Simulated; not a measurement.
# K2NaAlP6, PBEsol: a self-consistent calculation at fixed positions

Program: an electronic-structure code (development build), plane waves with its own PAW datasets. The cell is a known structure type with other elements put in, at an estimated volume. It was generated, and needn't be a real material.

## Input

Lengths are in Å, energies in eV and positions fractional. Keys for the starting density, mixing and convergence are left out.

```yaml
crystal:
  lattice:
    - [0.0, 4.366094, 4.366094]
    - [4.366094, 0.0, 4.366094]
    - [4.366094, 4.366094, 0.0]
  atoms:
    - { symbol: K, position: [0.25, 0.25, 0.25] }
    - { symbol: K, position: [0.75, 0.75, 0.75] }
    - { symbol: Na, position: [0.5, 0.5, 0.5] }
    - { symbol: Al, position: [0.0, 0.0, 0.0] }
    - { symbol: P, position: [0.7775, 0.2225, 0.2225] }
    - { symbol: P, position: [0.2225, 0.7775, 0.2225] }
    - { symbol: P, position: [0.2225, 0.7775, 0.7775] }
    - { symbol: P, position: [0.7775, 0.2225, 0.7775] }
    - { symbol: P, position: [0.2225, 0.2225, 0.7775] }
    - { symbol: P, position: [0.7775, 0.7775, 0.2225] }
kpoints:
  mp_grid: { grid: [4, 4, 4], shift: [0.0, 0.0, 0.0] }
magnetization:
  spin_polarized: false
scf:
  occupations: { method: fermi_dirac }
  lower_state_search: "off"
hamiltonian:
  pseudopotentials: { kind: paw }
  xc: pbesol
basis:
  ecutwfc: 420
```

## Result

- Free energy: -9459.4774 eV per cell, -945.9477 eV per atom (its zero depends on the PAW datasets)
- Energy extrapolated to zero smearing: -9459.3727 eV per cell
- Valence electrons: 60
- k-points at the start of the run: 8
- Spin: not polarised

Electrons near each atom are the smooth valence density's integral over a sphere (radii in Å: K 1.40, Na 1.40, Al 1.40, P 1.39). The spheres may overlap, only waves up to 11 Å⁻¹ are summed, and the values aren't ionic charges.

| Atom | Electrons |
|---|---|
| K 1 | 8.01 |
| K 2 | 8.01 |
| Na 3 | 9.10 |
| Al 4 | 5.59 |
| P 5 | 4.61 |
| P 6 | 4.61 |
| P 7 | 4.61 |
| P 8 | 4.61 |
| P 9 | 4.61 |
| P 10 | 4.61 |

Long-wave Fourier components of the smooth valence density, as its integral over the cell times exp(-iG·r), in electrons:

| h k l | d, Å | Re | Im |
|---|---|---|---|
| 0 0 1 | 5.042 | -2.49 | 0.00 |
| 0 1 0 | 5.042 | -2.49 | 0.00 |
| 1 0 0 | 5.042 | -2.49 | 0.00 |
| 1 1 1 | 5.042 | -2.49 | 0.00 |
| 0 1 1 | 4.366 | 2.50 | 0.00 |
| 1 0 1 | 4.366 | 2.50 | 0.00 |
| 1 1 0 | 4.366 | 2.50 | 0.00 |
| 0 1 -1 | 3.087 | 14.5 | 0.00 |
| 1 0 -1 | 3.087 | 14.5 | 0.00 |
| 1 1 2 | 3.087 | 14.5 | 0.00 |
| 1 -1 0 | 3.087 | 14.5 | 0.00 |
| 1 2 1 | 3.087 | 14.5 | 0.00 |
| 2 1 1 | 3.087 | 14.5 | 0.00 |
| 0 1 2 | 2.633 | -6.23 | 0.00 |

This state isn't known to be the ground state.
